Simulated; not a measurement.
# Se2ScRb, PBE0: a self-consistent calculation at fixed positions

Program: an electronic-structure code (development build), plane waves with its own PAW datasets. The cell is a known structure type with other elements put in, then strained and with its atoms displaced. It was generated, and needn't be a real material.

## Input

Lengths are in Å, energies in eV and positions fractional. Keys for the starting density, mixing and convergence are left out.

```yaml
crystal:
  lattice:
    - [4.25996, -0.004614, -0.003662]
    - [-2.133976, 3.681884, -0.001295]
    - [-0.003867, -2.459486, 7.507579]
  atoms:
    - { symbol: Se, position: [0.22676, 0.432823, 0.662946] }
    - { symbol: Se, position: [0.731465, 0.585561, 0.296041] }
    - { symbol: Sc, position: [0.531981, 0.952192, 0.447977] }
    - { symbol: Rb, position: [0.960951, 0.979513, 0.011397] }
kpoints:
  mp_grid: { grid: [3, 3, 2], shift: [0, 0, 0] }
magnetization:
  spin_polarized: false
scf:
  occupations: { method: fermi_dirac }
hamiltonian:
  pseudopotentials: { kind: paw }
  xc: pbe0
basis:
  ecutwfc: 420
```

## Result

The hybrid ran on the mesh above. Its free energy and density were then corrected to a 5×5×3 mesh, by adding the change that a PBE run showed between the two meshes.

- Free energy: -16352.2562 eV per cell, -4088.0640 eV per atom (its zero depends on the PAW datasets)
- Valence electrons: 52
- k-points at the start of the run: 10
- Spin: not polarised

Electrons near each atom are the smooth valence density's integral over a sphere (radii in Å: Se 1.40, Sc 1.40, Rb 1.40). The spheres may overlap, only waves up to 11 Å⁻¹ are summed, and the values aren't ionic charges.

| Atom | Electrons |
|---|---|
| Se 1 | 15.01 |
| Se 2 | 15.33 |
| Sc 3 | 9.51 |
| Rb 4 | 7.50 |

Long-wave Fourier components of the smooth valence density, as its integral over the cell times exp(-iG·r), in electrons:

| h k l | d, Å | Re | Im |
|---|---|---|---|
| 0 0 1 | 7.505 | -13.7 | -5.11 |
| 0 0 2 | 3.753 | -5.15 | -0.61 |
| 1 -1 0 | 3.642 | 9.78 | 6.14 |
| 1 0 0 | 3.634 | -1.64 | 2.78 |
| 0 1 -1 | 3.632 | -3.58 | 1.45 |
| 1 -1 1 | 3.506 | -10.9 | -8.64 |
| 1 0 -1 | 3.503 | -11.4 | -2.06 |
| 0 1 0 | 3.496 | -9.71 | 3.96 |
| 1 -1 -1 | 3.087 | 22.6 | -2.91 |
| 0 1 -2 | 3.082 | 30.0 | -7.55 |
| 1 0 1 | 3.079 | 30.1 | 6.74 |
| 1 0 -2 | 2.854 | 15.1 | 4.03 |
| 1 -1 2 | 2.853 | 4.81 | 2.42 |
| 0 1 1 | 2.847 | 15.5 | -2.08 |

This state isn't known to be the ground state.
